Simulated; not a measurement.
# BiCl4Cu2S2, PBE +U: a self-consistent calculation at fixed positions

Program: an electronic-structure code (development build), plane waves with its own PAW datasets. The cell is a crystal's, with a point defect. It was generated, and needn't be a real material.

## Input

Lengths are in Å, energies in eV and positions fractional. Keys for the starting density, mixing and convergence are left out.

```yaml
crystal:
  lattice:
    - [3.983843, -0.003599, -0.000955]
    - [1.997718, -6.35813, 0.023908]
    - [0.002069, 0.032793, -8.553417]
  atoms:
    - { symbol: Bi, position: [0.687325, 0.596504, 0.249254] }
    - { symbol: Cl, position: [0.349832, 0.296839, 0.438966] }
    - { symbol: Cl, position: [0.638505, 0.705825, 0.938718] }
    - { symbol: Cl, position: [0.650142, 0.69447, 0.564614] }
    - { symbol: Cl, position: [0.351173, 0.295494, 0.063403] }
    - { symbol: Cu, position: [0.012041, 0.994252, 0.492197], spin: 1.0 }
    - { symbol: Cu, position: [0.017886, 0.012122, 0.994478], spin: -1.0 }
    - { symbol: S, position: [0.937008, 0.122038, 0.746612] }
    - { symbol: S, position: [0.038387, 0.890746, 0.261822] }
  symmetry: { detect: false, time_reversal: true }
kpoints:
  mp_grid: { grid: [5, 3, 2], shift: [0.5, 0.5, 0.5] }
magnetization:
  spin_polarized: true
scf:
  occupations: { method: gaussian, width: 0.0473 }
  lower_state_search: "off"
hamiltonian:
  pseudopotentials: { kind: paw }
  xc: pbe
  hubbard:
    projectors: all-electron-ortho-atomic
    sites: [{ species: Cu, l: d, u_eff: 2.1 }]
total_charge: 1
basis:
  ecutwfc: 420
```

## Result

- Free energy: -31774.6942 eV per cell, -3530.5216 eV per atom (its zero depends on the PAW datasets)
- Energy extrapolated to zero smearing: -31774.6941 eV per cell
- Valence electrons: 92
- k-points at the start of the run: 15
- Spin: collinear
- Total spin moment of the cell: about -2.0 μB

Electrons near each atom are the smooth valence density's integral over a sphere (radii in Å: Bi 1.40, Cl 1.28, Cu 1.40, S 1.32). The spheres may overlap, only waves up to 11 Å⁻¹ are summed, and the values aren't ionic charges. The spin moments are the program's own, from other spheres that don't overlap.

| Atom | Electrons | Spin moment, μB |
|---|---|---|
| Bi 1 | 12.49 | -0.01 |
| Cl 2 | 6.02 | -0.10 |
| Cl 3 | 6.04 | -0.07 |
| Cl 4 | 6.02 | -0.05 |
| Cl 5 | 6.05 | -0.11 |
| Cu 6 | 18.41 | -0.05 |
| Cu 7 | 18.16 | -0.20 |
| S 8 | 4.89 | -0.82 |
| S 9 | 5.38 | 0.01 |

Long-wave Fourier components of the smooth valence density, as its integral over the cell times exp(-iG·r), in electrons:

| h k l | d, Å | Re | Im |
|---|---|---|---|
| 0 0 1 | 8.553 | -0.41 | -13.7 |
| 0 1 0 | 6.356 | 25.1 | 6.05 |
| 0 1 -1 | 5.121 | -4.39 | -10.5 |
| 0 1 1 | 5.083 | 4.33 | 6.75 |
| 0 0 2 | 4.277 | 28.4 | 2.86 |
| 1 1 0 | 3.804 | 25.1 | -12.9 |
| 1 0 0 | 3.800 | 23.4 | 6.04 |
| 0 1 -2 | 3.561 | 30.2 | -8.97 |
| 0 1 2 | 3.536 | 29.4 | -2.55 |
| 1 1 -1 | 3.478 | 0.50 | -4.29 |
| 1 0 1 | 3.476 | 0.65 | 2.31 |
| 1 1 1 | 3.473 | -1.59 | -0.60 |
| 1 0 -1 | 3.469 | -1.89 | -3.51 |
| 0 2 0 | 3.178 | 20.7 | -9.06 |

This state isn't known to be the ground state.
